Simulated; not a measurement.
# Zn4C4N7, PBEsol: a self-consistent calculation at fixed positions

Program: an electronic-structure code (development build), plane waves with its own PAW datasets. The cell is a crystal's, with a point defect. It was generated, and needn't be a real material.

## Input

Lengths are in Å, energies in eV and positions fractional. Keys for the starting density, mixing and convergence are left out.

```yaml
crystal:
  lattice:
    - [-0.041722, -0.097563, 5.46751]
    - [4.440971, -4.594808, 2.779004]
    - [4.501041, 4.613157, -2.846619]
  atoms:
    - { symbol: Zn, position: [0.378737, 0.701268, 0.20549] }
    - { symbol: Zn, position: [0.924365, 0.201202, 0.295426] }
    - { symbol: Zn, position: [0.876711, 0.296232, 0.797575] }
    - { symbol: Zn, position: [0.824768, 0.800258, 0.702743] }
    - { symbol: C, position: [0.442348, 0.682105, 0.819625] }
    - { symbol: C, position: [0.878114, 0.819301, 0.320688] }
    - { symbol: C, position: [0.310326, 0.320532, 0.182107] }
    - { symbol: C, position: [0.368551, 0.183995, 0.683397] }
    - { symbol: "N", position: [0.246098, 0.734366, 0.881523] }
    - { symbol: "N", position: [0.097963, 0.268735, 0.118616] }
    - { symbol: "N", position: [0.634561, 0.120131, 0.73459] }
    - { symbol: "N", position: [0.509867, 0.38148, 0.239243] }
    - { symbol: "N", position: [0.733546, 0.76009, 0.382857] }
    - { symbol: "N", position: [0.653267, 0.617722, 0.766627] }
    - { symbol: "N", position: [0.115079, 0.239687, 0.619878] }
kpoints:
  mp_grid: { grid: [4, 3, 3], shift: [0.5, 0.5, 0.5] }
magnetization:
  spin_polarized: false
scf:
  occupations: { method: fermi_dirac }
  lower_state_search: "off"
hamiltonian:
  pseudopotentials: { kind: paw }
  xc: pbesol
basis:
  ecutwfc: 420
```

## Result

- Free energy: -16756.4678 eV per cell, -1117.0979 eV per atom (its zero depends on the PAW datasets)
- Energy extrapolated to zero smearing: -16756.3895 eV per cell
- Valence electrons: 99
- k-points at the start of the run: 18
- Spin: not polarised

Electrons near each atom are the smooth valence density's integral over a sphere (radii in Å: Zn 1.40, C 1.06, N 1.02). The spheres may overlap, only waves up to 11 Å⁻¹ are summed, and the values aren't ionic charges.

| Atom | Electrons |
|---|---|
| Zn 1 | 11.32 |
| Zn 2 | 11.30 |
| Zn 3 | 11.51 |
| Zn 4 | 11.52 |
| C 5 | 5.19 |
| C 6 | 4.06 |
| C 7 | 5.25 |
| C 8 | 5.39 |
| N 9 | 5.33 |
| N 10 | 5.30 |
| N 11 | 5.31 |
| N 12 | 5.35 |
| N 13 | 5.20 |
| N 14 | 5.28 |
| N 15 | 5.44 |

Long-wave Fourier components of the smooth valence density, as the integral over the cell of the density times exp(-iG·r), in electrons:

| h k l | d, Å | Re | Im |
|---|---|---|---|
| 0 0 1 | 6.392 | 0.30 | 4.50 |
| 0 1 0 | 6.368 | -3.60 | -3.18 |
| 1 1 -1 | 4.760 | 13.5 | 7.67 |
| 1 0 -1 | 4.694 | 10.5 | -14.8 |
| 1 1 0 | 4.632 | 7.17 | -13.2 |
| 1 0 0 | 4.615 | 6.49 | 11.3 |
| 0 1 -1 | 4.553 | -4.76 | -3.27 |
| 0 1 1 | 4.471 | -9.91 | 3.34 |
| 1 1 -2 | 3.322 | -17.0 | -7.63 |
| 1 2 -1 | 3.293 | 13.6 | 18.7 |
| 1 0 -2 | 3.284 | 13.2 | -18.8 |
| 1 2 0 | 3.235 | -19.7 | 6.75 |
| 1 -1 -1 | 3.228 | -21.3 | 7.44 |
| 1 -1 0 | 3.217 | 7.79 | 22.1 |

This state isn't known to be the ground state.
